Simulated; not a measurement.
# Cr2F4, PBE: a self-consistent calculation at fixed positions

Program: an electronic-structure code (development build), plane waves with its own PAW datasets. The cell is a known structure type with other elements put in, at an estimated volume. It was generated, and needn't be a real material.

## Input

Lengths are in Å, energies in eV and positions fractional. Keys for the starting density, mixing and convergence are left out.

```yaml
crystal:
  lattice:
    - [4.9458957, 0.0, 0.0]
    - [0.0, 4.9458957, 0.0]
    - [0.0, 0.0, 3.25119283]
  atoms:
    - { symbol: Cr, position: [0.0, 0.0, 0.0], spin: 4.0 }
    - { symbol: Cr, position: [0.5, 0.5, 0.5], spin: -4.0 }
    - { symbol: F, position: [0.304, 0.304, 0.0] }
    - { symbol: F, position: [0.696, 0.696, 0.0] }
    - { symbol: F, position: [0.804, 0.196, 0.5] }
    - { symbol: F, position: [0.196, 0.804, 0.5] }
kpoints:
  mp_grid: { grid: [4, 4, 6], shift: [0.0, 0.0, 0.0] }
magnetization:
  spin_polarized: true
scf:
  occupations: { method: gaussian, width: 0.0575 }
hamiltonian:
  pseudopotentials: { kind: paw }
  xc: pbe
basis:
  ecutwfc: 420
```

## Result

- Free energy: -9990.7960 eV per cell, -1665.1327 eV per atom (its zero depends on the PAW datasets)
- Energy extrapolated to zero smearing: -9990.7942 eV per cell
- Valence electrons: 56
- k-points at the start of the run: 28
- Spin: collinear
- Total spin moment of the cell: about -8.0 μB

Electrons near each atom are the smooth valence density's integral over a sphere (radii in Å: Cr 1.40, F 0.96). The spheres may overlap, only waves up to 11 Å⁻¹ are summed, and the values aren't ionic charges. The spin moments are the program's own, from other spheres that don't overlap.

| Atom | Electrons | Spin moment, μB |
|---|---|---|
| Cr 1 | 13.12 | -3.28 |
| Cr 2 | 13.12 | -3.28 |
| F 3 | 6.72 | -0.03 |
| F 4 | 6.72 | -0.03 |
| F 5 | 6.72 | -0.03 |
| F 6 | 6.72 | -0.03 |

Long-wave Fourier components of the smooth valence density, as the integral over the cell of the density times exp(-iG·r), in electrons:

| h k l | d, Å | Re | Im |
|---|---|---|---|
| 1 1 0 | 3.497 | 22.9 | 0.00 |
| 1 -1 0 | 3.497 | 22.9 | 0.00 |
| 0 1 1 | 2.717 | 10.7 | 0.00 |
| 0 1 -1 | 2.717 | 10.7 | 0.00 |
| 1 0 1 | 2.717 | 10.7 | 0.00 |
| 1 0 -1 | 2.717 | 10.7 | 0.00 |
| 0 2 0 | 2.473 | 1.40 | 0.00 |
| 2 0 0 | 2.473 | 1.40 | 0.00 |
| 1 1 1 | 2.381 | -16.7 | 0.00 |
| 1 1 -1 | 2.381 | -16.7 | 0.00 |
| 1 -1 1 | 2.381 | 16.7 | 0.00 |
| 1 -1 -1 | 2.381 | 16.7 | 0.00 |
| 1 2 0 | 2.212 | 10.5 | 0.00 |
| 1 -2 0 | 2.212 | -10.5 | 0.00 |

This state isn't known to be the ground state.
